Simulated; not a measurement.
# Ga2Ge2Li2, r2SCAN: a self-consistent calculation at fixed positions

Program: an electronic-structure code (development build), plane waves with its own PAW datasets. The cell matches entry 1534280 of the Crystallography Open Database, at 0.985 times its volume per atom.

## Input

Lengths are in Å, energies in eV and positions fractional. Keys for the starting density, mixing and convergence are left out.

```yaml
crystal:
  lattice:
    - [4.154324, 0.0, 0.0]
    - [-2.077162, 3.597754, 0.0]
    - [0.0, 0.0, 6.749408]
  atoms:
    - { symbol: Ga, position: [0.3333, 0.6667, 0.059] }
    - { symbol: Ga, position: [0.6666, 0.3333, 0.559] }
    - { symbol: Ge, position: [0.3333, 0.6667, 0.444] }
    - { symbol: Ge, position: [0.6666, 0.3333, 0.944] }
    - { symbol: Li, position: [0.0, 0.0, 0.247] }
    - { symbol: Li, position: [0.0, 0.0, 0.747] }
kpoints:
  mp_grid: { grid: [5, 5, 3], shift: [0.0, 0.0, 0.0] }
magnetization:
  spin_polarized: false
scf:
  occupations: { method: fermi_dirac }
  lower_state_search: "off"
hamiltonian:
  pseudopotentials: { kind: paw }
  xc: r2scan
basis:
  ecutwfc: 500
```

## Result

- Free energy: -16598.4153 eV per cell, -2766.4025 eV per atom (its zero depends on the PAW datasets)
- Energy extrapolated to zero smearing: -16598.4047 eV per cell
- Valence electrons: 60
- k-points at the start of the run: 24
- Spin: not polarised

Electrons near each atom are the smooth valence density's integral over a sphere (radii in Å: Ga 1.40, Ge 1.40, Li 1.40). The spheres may overlap, only waves up to 11 Å⁻¹ are summed, and the values aren't ionic charges.

| Atom | Electrons |
|---|---|
| Ga 1 | 12.28 |
| Ga 2 | 12.28 |
| Ge 3 | 13.20 |
| Ge 4 | 13.20 |
| Li 5 | 2.72 |
| Li 6 | 2.72 |

Long-wave Fourier components of the smooth valence density, as its integral over the cell times exp(-iG·r), in electrons:

| h k l | d, Å | Re | Im |
|---|---|---|---|
| 0 1 0 | 3.598 | -16.7 | 0.00 |
| 1 0 0 | 3.598 | -16.7 | -0.01 |
| 1 -1 0 | 3.598 | -16.7 | -0.01 |
| 0 0 2 | 3.375 | 26.2 | 0.20 |
| 0 1 1 | 3.175 | 11.9 | -1.18 |
| 0 1 -1 | 3.175 | -11.9 | -1.18 |
| 1 0 1 | 3.175 | -11.9 | 1.17 |
| 1 0 -1 | 3.175 | 11.9 | 1.18 |
| 1 -1 1 | 3.175 | 11.9 | -1.17 |
| 1 -1 -1 | 3.175 | -11.9 | -1.18 |
| 0 1 2 | 2.461 | -15.7 | -0.19 |
| 0 1 -2 | 2.461 | -15.7 | 0.19 |
| 1 0 2 | 2.461 | -15.7 | -0.20 |
| 1 0 -2 | 2.461 | -15.7 | 0.19 |

This state isn't known to be the ground state.
